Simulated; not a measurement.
# NP, LDA with spin-orbit coupling: a self-consistent calculation at fixed positions

Program: an electronic-structure code (development build), plane waves with its own PAW datasets. The cell is a known structure type with other elements put in, at an estimated volume, with no exact symmetry. It was generated, and needn't be a real material.

## Input

Lengths are in Å, energies in eV and positions fractional. Keys for the starting density, mixing and convergence are left out.

```yaml
crystal:
  lattice:
    - [0.01321774, 2.29984833, 2.25747763]
    - [2.25234283, 0.05077795, 2.21991742]
    - [2.21301897, 2.22296425, 0.09010181]
  atoms:
    - { symbol: "N", position: [0.973127, 0.89169, 0.04466] }
    - { symbol: P, position: [0.503708, 0.467399, 0.541576] }
kpoints:
  mp_grid: { grid: [7, 7, 7], shift: [0.5, 0.0, 0.0] }
magnetization:
  noncollinear: true
  spin_orbit: true
scf:
  occupations: { method: fermi_dirac }
hamiltonian:
  pseudopotentials: { kind: paw_fr }
  xc: lda
basis:
  ecutwfc: 420
```

## Result

- Free energy: -1098.2168 eV per cell, -549.1084 eV per atom (its zero depends on the PAW datasets)
- Energy extrapolated to zero smearing: -1098.2133 eV per cell
- Valence electrons: 10
- k-points at the start of the run: 172
- Spin: spinor wavefunctions, with every site's spin moment under 0.01 μB

Electrons near each atom are the smooth valence density's integral over a sphere (radii in Å: N 1.02, P 1.39). The spheres may overlap, only waves up to 11 Å⁻¹ are summed, and the values aren't ionic charges.

| Atom | Electrons |
|---|---|
| N 1 | 4.74 |
| P 2 | 4.55 |

Long-wave Fourier components of the smooth valence density, as its integral over the cell times exp(-iG·r), in electrons:

| h k l | d, Å | Re | Im |
|---|---|---|---|
| 1 1 1 | 2.621 | 1.33 | 1.59 |
| 1 0 0 | 2.599 | 1.74 | 0.50 |
| 0 1 0 | 2.541 | 1.19 | 1.52 |
| 0 0 1 | 2.482 | 1.71 | -0.52 |
| 1 0 1 | 2.233 | 3.03 | -0.43 |
| 0 1 1 | 2.225 | 2.86 | 0.96 |
| 1 1 0 | 2.191 | 2.12 | 1.95 |
| 2 1 1 | 1.611 | 0.82 | 0.87 |
| 1 -1 0 | 1.587 | 0.95 | -0.57 |
| 1 2 1 | 1.580 | 0.24 | 1.10 |
| 1 1 2 | 1.566 | 0.99 | 0.38 |
| 1 0 -1 | 1.542 | 0.86 | 0.45 |
| 0 1 -1 | 1.520 | 0.46 | 0.79 |
| 2 0 1 | 1.367 | 0.90 | -0.03 |

This state isn't known to be the ground state.
